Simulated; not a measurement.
# Fe2Al4O8, r2SCAN: a self-consistent calculation at fixed positions

Program: an electronic-structure code (development build), plane waves with its own PAW datasets. The cell is a slab in vacuum. It was generated, and needn't be a real material.

## Input

Lengths are in Å, energies in eV and positions fractional. Keys for the starting density, mixing and convergence are left out.

```yaml
crystal:
  lattice:
    - [5.743435, 0.0, 0.0]
    - [2.84282, -5.010419, 0.0]
    - [0.0, 0.0, 14.885569]
  atoms:
    - { symbol: Fe, position: [0.10817, 0.167453, 0.012816] }
    - { symbol: Fe, position: [0.140525, 0.13876, 0.256545] }
    - { symbol: Al, position: [0.655656, 0.626006, 0.130385] }
    - { symbol: Al, position: [0.152448, 0.650595, 0.137987] }
    - { symbol: Al, position: [0.663785, 0.137479, 0.135652] }
    - { symbol: Al, position: [0.800864, 0.843318, 0.295657] }
    - { symbol: O, position: [0.328511, 0.336341, 0.075573] }
    - { symbol: O, position: [0.495717, 0.983594, 0.211586] }
    - { symbol: O, position: [0.333737, 0.777317, 0.060879] }
    - { symbol: O, position: [0.830155, 0.813283, 0.060426] }
    - { symbol: O, position: [0.764216, 0.339829, 0.062399] }
    - { symbol: O, position: [0.94622, 0.979463, 0.211609] }
    - { symbol: O, position: [0.451941, 0.497247, 0.196989] }
    - { symbol: O, position: [0.946977, 0.543072, 0.215533] }
kpoints:
  mp_grid: { grid: [4, 4, 1], shift: [0.0, 0.5, 0.0] }
magnetization:
  spin_polarized: false
scf:
  occupations: { method: fermi_dirac }
  lower_state_search: "off"
hamiltonian:
  pseudopotentials: { kind: paw }
  xc: r2scan
basis:
  ecutwfc: 500
```

## Result

- Free energy: -15683.2466 eV per cell, -1120.2319 eV per atom (its zero depends on the PAW datasets)
- Energy extrapolated to zero smearing: -15683.0667 eV per cell
- Valence electrons: 92
- k-points at the start of the run: 8
- Spin: not polarised

Electrons near each atom are the smooth valence density's integral over a sphere (radii in Å: Fe 1.40, Al 1.40, O 0.95). The spheres may overlap, only waves up to 11 Å⁻¹ are summed, and the values aren't ionic charges.

| Atom | Electrons |
|---|---|
| Fe 1 | 15.29 |
| Fe 2 | 15.60 |
| Al 3 | 3.52 |
| Al 4 | 4.10 |
| Al 5 | 3.74 |
| Al 6 | 2.58 |
| O 7 | 5.69 |
| O 8 | 5.77 |
| O 9 | 5.67 |
| O 10 | 5.71 |
| O 11 | 5.82 |
| O 12 | 5.91 |
| O 13 | 5.85 |
| O 14 | 5.79 |

Long-wave Fourier components of the smooth valence density, as its integral over the cell times exp(-iG·r), in electrons:

| h k l | d, Å | Re | Im |
|---|---|---|---|
| 0 0 1 | 14.886 | 47.8 | -58.2 |
| 0 0 2 | 7.443 | -6.79 | -34.9 |
| 0 1 0 | 5.010 | 12.8 | -16.1 |
| 1 0 0 | 4.995 | 16.3 | -14.0 |
| 1 1 0 | 4.971 | -3.31 | -19.0 |
| 0 0 3 | 4.962 | 4.72 | 3.64 |
| 0 1 1 | 4.749 | -4.22 | -17.2 |
| 0 1 -1 | 4.749 | 9.68 | -0.74 |
| 1 0 1 | 4.736 | -0.59 | -14.6 |
| 1 0 -1 | 4.736 | 14.2 | 1.53 |
| 1 1 1 | 4.715 | -7.01 | -6.23 |
| 1 1 -1 | 4.715 | 9.45 | -12.6 |
| 0 1 2 | 4.156 | -3.80 | 0.68 |
| 0 1 -2 | 4.156 | -4.74 | -6.04 |

This state isn't known to be the ground state.
